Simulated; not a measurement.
# ISr2N, a composed functional: a self-consistent calculation at fixed positions

Program: an electronic-structure code (development build), plane waves with its own PAW datasets. The cell matches entry 2215222 of the Crystallography Open Database, at 1.017 times its volume per atom.

## Input

Lengths are in Å, energies in eV and positions fractional. Keys for the starting density, mixing and convergence are left out.

```yaml
crystal:
  lattice:
    - [4.02697, 0.0, 0.0]
    - [-2.013485, 3.487463, 0.0]
    - [0.0, -2.324972, 7.727349]
  atoms:
    - { symbol: I, position: [0.0, 0.0, 0.0] }
    - { symbol: Sr, position: [0.22397, 0.44794, 0.67191] }
    - { symbol: Sr, position: [0.77603, 0.55206, 0.32809] }
    - { symbol: "N", position: [0.5, 0.0, 0.5] }
kpoints:
  mp_grid: { grid: [5, 5, 3], shift: [0.0, 0.5, 0.0] }
magnetization:
  spin_polarized: false
scf:
  occupations: { method: fermi_dirac }
  lower_state_search: "off"
hamiltonian:
  pseudopotentials: { kind: paw }
  xc: { exchange: pbe, correlation: pbe }
basis:
  ecutwfc: 420
```

## Result

- Free energy: -14989.7031 eV per cell, -3747.4258 eV per atom (its zero depends on the PAW datasets)
- Energy extrapolated to zero smearing: -14989.7031 eV per cell
- Valence electrons: 42
- k-points at the start of the run: 24
- Spin: not polarised

Electrons near each atom are the smooth valence density's integral over a sphere (radii in Å: I 1.40, Sr 1.40, N 1.02). The spheres may overlap, only waves up to 11 Å⁻¹ are summed, and the values aren't ionic charges.

| Atom | Electrons |
|---|---|
| I 1 | 15.19 |
| Sr 2 | 8.10 |
| Sr 3 | 8.10 |
| N 4 | 4.63 |

Long-wave Fourier components of the smooth valence density, as its integral over the cell times exp(-iG·r), in electrons:

| h k l | d, Å | Re | Im |
|---|---|---|---|
| 0 0 1 | 7.727 | 2.49 | 0.00 |
| 0 0 2 | 3.864 | 9.92 | 0.00 |
| 0 1 -1 | 3.449 | 9.05 | 0.00 |
| 1 0 0 | 3.449 | 9.06 | 0.00 |
| 1 -1 0 | 3.449 | 9.06 | 0.00 |
| 0 1 0 | 3.340 | 5.02 | 0.00 |
| 1 0 -1 | 3.340 | 5.03 | 0.00 |
| 1 -1 1 | 3.340 | 5.03 | 0.00 |
| 0 1 -2 | 2.988 | 21.0 | 0.00 |
| 1 0 1 | 2.988 | 21.0 | 0.00 |
| 1 -1 -1 | 2.988 | 21.0 | 0.00 |
| 0 1 1 | 2.787 | 12.4 | 0.00 |
| 1 0 -2 | 2.787 | 12.4 | 0.00 |
| 1 -1 2 | 2.787 | 12.4 | 0.00 |

This state isn't known to be the ground state.
